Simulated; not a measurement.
# RhLiO2, LDA with spin-orbit coupling: a self-consistent calculation at fixed positions

Program: an electronic-structure code (development build), plane waves with its own PAW datasets. The cell is strained, with displaced atoms. It was generated, and needn't be a real material.

## Input

Lengths are in Å, energies in eV and positions fractional. Keys for the starting density, mixing and convergence are left out.

```yaml
crystal:
  lattice:
    - [2.962347, 0.014127, -0.054766]
    - [-1.468939, 2.513043, 0.003512]
    - [-1.563537, 0.789466, 4.766768]
  atoms:
    - { symbol: Rh, position: [0.018401, 0.998585, 0.011544], spin: 1, spin_axis: [-0.30788, 0.15546, 0.93864] }
    - { symbol: Li, position: [0.520768, 0.519226, 0.513602] }
    - { symbol: O, position: [0.22302, 0.736046, 0.737249] }
    - { symbol: O, position: [0.766983, 0.2247, 0.258233] }
kpoints:
  mp_grid: { grid: [7, 7, 4], shift: [0.5, 0.5, 0.5] }
magnetization:
  noncollinear: true
  spin_orbit: true
scf:
  occupations: { method: cold, width: 0.027 }
hamiltonian:
  pseudopotentials: { kind: paw_fr }
  xc: lda
basis:
  ecutwfc: 420
```

## Result

- Free energy: -7592.3258 eV per cell, -1898.0815 eV per atom (its zero depends on the PAW datasets)
- Energy extrapolated to zero smearing: -7592.3258 eV per cell
- Valence electrons: 32
- k-points at the start of the run: 196
- Spin: spinor wavefunctions, with every site's spin moment under 0.01 μB

Electrons near each atom are the smooth valence density's integral over a sphere (radii in Å: Rh 1.40, Li 1.40, O 0.95). The spheres may overlap, only waves up to 11 Å⁻¹ are summed, and the values aren't ionic charges.

| Atom | Electrons |
|---|---|
| Rh 1 | 16.58 |
| Li 2 | 3.84 |
| O 3 | 5.63 |
| O 4 | 5.65 |

Long-wave Fourier components of the smooth valence density, as the integral over the cell of the density times exp(-iG·r), in electrons:

| h k l | d, Å | Re | Im |
|---|---|---|---|
| 0 0 1 | 4.744 | 10.7 | -0.78 |
| 1 -1 -1 | 2.513 | 6.45 | -0.51 |
| 1 0 0 | 2.505 | 8.29 | -0.78 |
| 0 1 0 | 2.489 | 7.47 | 0.35 |
| 1 0 -1 | 2.443 | 2.89 | -0.59 |
| 1 -1 0 | 2.378 | 2.87 | -0.41 |
| 0 0 2 | 2.372 | 2.81 | -1.74 |
| 0 1 1 | 2.362 | 2.77 | -1.90 |
| 1 -1 -2 | 2.091 | 14.9 | -0.35 |
| 0 1 -1 | 2.074 | 14.7 | 1.19 |
| 1 0 1 | 2.040 | 14.1 | -1.35 |
| 1 0 -2 | 1.945 | 4.98 | 0.14 |
| 1 -1 1 | 1.876 | 5.86 | -1.16 |
| 0 1 2 | 1.870 | 5.14 | -0.32 |

This state isn't known to be the ground state.
